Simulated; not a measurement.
# LuKS2, PBE: a self-consistent calculation at fixed positions

Program: an electronic-structure code (development build), plane waves with its own PAW datasets. The cell is a known structure type with other elements put in, at an estimated volume. It was generated, and needn't be a real material.

## Input

Lengths are in Å, energies in eV and positions fractional. Keys for the starting density, mixing and convergence are left out.

```yaml
crystal:
  lattice:
    - [4.116206, 0.0, 0.0]
    - [-2.058103, 3.56474, 0.0]
    - [0.0, -2.37649, 6.999813]
  atoms:
    - { symbol: Lu, position: [0.5, 0.0, 0.5] }
    - { symbol: K, position: [0.0, 0.0, 0.0] }
    - { symbol: S, position: [0.24146, 0.48292, 0.72438] }
    - { symbol: S, position: [0.75854, 0.51708, 0.27562] }
kpoints:
  mp_grid: { grid: [5, 5, 3], shift: [0.0, 0.0, 0.5] }
magnetization:
  spin_polarized: false
scf:
  occupations: { method: fermi_dirac }
  lower_state_search: "off"
hamiltonian:
  pseudopotentials: { kind: paw }
  xc: pbe
basis:
  ecutwfc: 420
```

## Result

- Free energy: -18081.4058 eV per cell, -4520.3514 eV per atom (its zero depends on the PAW datasets)
- Energy extrapolated to zero smearing: -18081.4058 eV per cell
- Valence electrons: 46
- k-points at the start of the run: 24
- Spin: not polarised

Electrons near each atom are the smooth valence density's integral over a sphere (radii in Å: Lu 1.40, K 1.40, S 1.32). The spheres may overlap, only waves up to 11 Å⁻¹ are summed, and the values aren't ionic charges.

| Atom | Electrons |
|---|---|
| Lu 1 | 22.65 |
| K 2 | 7.90 |
| S 3 | 5.34 |
| S 4 | 5.34 |

Long-wave Fourier components of the smooth valence density, as its integral over the cell times exp(-iG·r), in electrons:

| h k l | d, Å | Re | Im |
|---|---|---|---|
| 0 0 1 | 7.000 | -16.7 | 0.00 |
| 0 1 -1 | 3.514 | -12.4 | 0.00 |
| 1 0 0 | 3.514 | -12.4 | 0.00 |
| 1 -1 0 | 3.514 | -12.4 | 0.00 |
| 0 0 2 | 3.500 | 17.9 | 0.00 |
| 0 1 0 | 3.376 | 17.4 | 0.00 |
| 1 0 -1 | 3.376 | 17.4 | 0.00 |
| 1 -1 1 | 3.376 | 17.4 | 0.00 |
| 0 1 -2 | 2.949 | 27.0 | 0.00 |
| 1 0 1 | 2.949 | 27.0 | 0.00 |
| 1 -1 -1 | 2.949 | 27.0 | 0.00 |
| 0 1 1 | 2.718 | -10.4 | 0.00 |
| 1 0 -2 | 2.718 | -10.4 | 0.00 |
| 1 -1 2 | 2.718 | -10.4 | 0.00 |

This state isn't known to be the ground state.
